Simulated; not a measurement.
# AgCd2Au, a composed functional: a self-consistent calculation at fixed positions

Program: an electronic-structure code (development build), plane waves with its own PAW datasets. The cell is strained, with displaced atoms. It was generated, and needn't be a real material.

## Input

Lengths are in Å, energies in eV and positions fractional. Keys for the starting density, mixing and convergence are left out.

```yaml
crystal:
  lattice:
    - [0.001578, 3.294018, 3.291821]
    - [3.288651, 0.010047, 3.283352]
    - [3.293197, 3.290095, 0.005501]
  atoms:
    - { symbol: Ag, position: [0.025878, 0.9479, 0.018561] }
    - { symbol: Cd, position: [0.316969, 0.204845, 0.222095] }
    - { symbol: Cd, position: [0.782044, 0.686799, 0.767061] }
    - { symbol: Au, position: [0.492889, 0.528818, 0.532217] }
kpoints:
  mp_grid: { grid: [3, 3, 3], shift: [0, 0, 0] }
magnetization:
  spin_polarized: false
scf:
  occupations: { method: fermi_dirac }
hamiltonian:
  pseudopotentials: { kind: paw }
  xc:
    exchange: pbe
    correlation: pbe
    exx: { coeff: 0.377, omega: 0.334 }
basis:
  ecutwfc: 420
```

## Result

The hybrid ran on the mesh above. Its free energy and density were then corrected to a 5×5×5 mesh, by adding the change that a PBE run showed between the two meshes.

- Free energy: -37269.3015 eV per cell, -9317.3254 eV per atom (its zero depends on the PAW datasets)
- Valence electrons: 78
- k-points at the start of the run: 14
- Spin: not polarised

Electrons near each atom are the smooth valence density's integral over a sphere (radii in Å: Ag 1.40, Cd 1.40, Au 1.40). The spheres may overlap, only waves up to 11 Å⁻¹ are summed, and the values aren't ionic charges.

| Atom | Electrons |
|---|---|
| Ag 1 | 18.20 |
| Cd 2 | 18.94 |
| Cd 3 | 18.90 |
| Au 4 | 18.04 |

Long-wave Fourier components of the smooth valence density, as its integral over the cell times exp(-iG·r), in electrons:

| h k l | d, Å | Re | Im |
|---|---|---|---|
| 1 1 1 | 3.803 | 2.19 | 5.40 |
| 1 0 0 | 3.800 | -2.76 | -1.96 |
| 0 0 1 | 3.794 | 5.15 | 1.26 |
| 0 1 0 | 3.787 | -1.55 | 6.63 |
| 0 1 1 | 3.290 | -1.54 | -12.4 |
| 1 0 1 | 3.287 | -1.97 | 2.10 |
| 1 1 0 | 3.285 | -2.28 | -0.34 |
| 2 1 1 | 2.328 | 39.5 | -9.04 |
| 1 1 2 | 2.328 | 39.3 | -3.14 |
| 1 0 -1 | 2.326 | 38.5 | -5.45 |
| 1 2 1 | 2.324 | 37.0 | 7.84 |
| 1 -1 0 | 2.323 | 34.8 | -16.0 |
| 0 1 -1 | 2.319 | 38.2 | 10.9 |
| 2 1 2 | 1.985 | 2.08 | 1.38 |

This state isn't known to be the ground state.
